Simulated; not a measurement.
# Ag3IrSe, revPBE: a self-consistent calculation at fixed positions

Program: an electronic-structure code (development build), plane waves with its own PAW datasets. The cell is a known structure type with other elements put in, at an estimated volume. It was generated, and needn't be a real material.

## Input

Lengths are in Å, energies in eV and positions fractional. Keys for the starting density, mixing and convergence are left out.

```yaml
crystal:
  lattice:
    - [4.55733194, 0.0, 0.0]
    - [0.0, 4.55733194, 0.0]
    - [0.0, 0.0, 4.55733194]
  atoms:
    - { symbol: Ag, position: [0.515, 0.399, 0.016] }
    - { symbol: Ag, position: [0.016, 0.515, 0.399] }
    - { symbol: Ag, position: [0.399, 0.016, 0.515] }
    - { symbol: Ir, position: [0.0, 0.0, 0.0] }
    - { symbol: Se, position: [0.536, 0.536, 0.536] }
kpoints:
  mp_grid: { grid: [4, 4, 4], shift: [0.0, 0.0, 0.0] }
magnetization:
  spin_polarized: false
scf:
  occupations: { method: fermi_dirac }
  lower_state_search: "off"
hamiltonian:
  pseudopotentials: { kind: paw }
  xc: revpbe
basis:
  ecutwfc: 420
```

## Result

- Free energy: -40201.3631 eV per cell, -8040.2726 eV per atom (its zero depends on the PAW datasets)
- Energy extrapolated to zero smearing: -40201.2629 eV per cell
- Valence electrons: 90
- k-points at the start of the run: 14
- Spin: not polarised

Electrons near each atom are the smooth valence density's integral over a sphere (radii in Å: Ag 1.40, Ir 1.40, Se 1.40). The spheres may overlap, only waves up to 11 Å⁻¹ are summed, and the values aren't ionic charges.

| Atom | Electrons |
|---|---|
| Ag 1 | 18.30 |
| Ag 2 | 18.30 |
| Ag 3 | 18.30 |
| Ir 4 | 15.60 |
| Se 5 | 15.79 |

Long-wave Fourier components of the smooth valence density, as its integral over the cell times exp(-iG·r), in electrons:

| h k l | d, Å | Re | Im |
|---|---|---|---|
| 0 0 1 | 4.557 | -12.1 | -6.44 |
| 0 1 0 | 4.557 | -12.1 | -6.44 |
| 1 0 0 | 4.557 | -12.1 | -6.44 |
| 0 1 1 | 3.223 | 7.79 | -2.39 |
| 0 1 -1 | 3.223 | 8.76 | -17.6 |
| 1 0 1 | 3.223 | 7.79 | -2.39 |
| 1 0 -1 | 3.223 | 8.76 | 17.6 |
| 1 1 0 | 3.223 | 7.79 | -2.39 |
| 1 -1 0 | 3.223 | 8.76 | -17.6 |
| 1 1 1 | 2.631 | 31.6 | 20.7 |
| 1 1 -1 | 2.631 | 24.9 | 7.29 |
| 1 -1 1 | 2.631 | 24.9 | 7.29 |
| 1 -1 -1 | 2.631 | 24.9 | -7.29 |
| 0 0 2 | 2.279 | 37.3 | 1.72 |

This state isn't known to be the ground state.
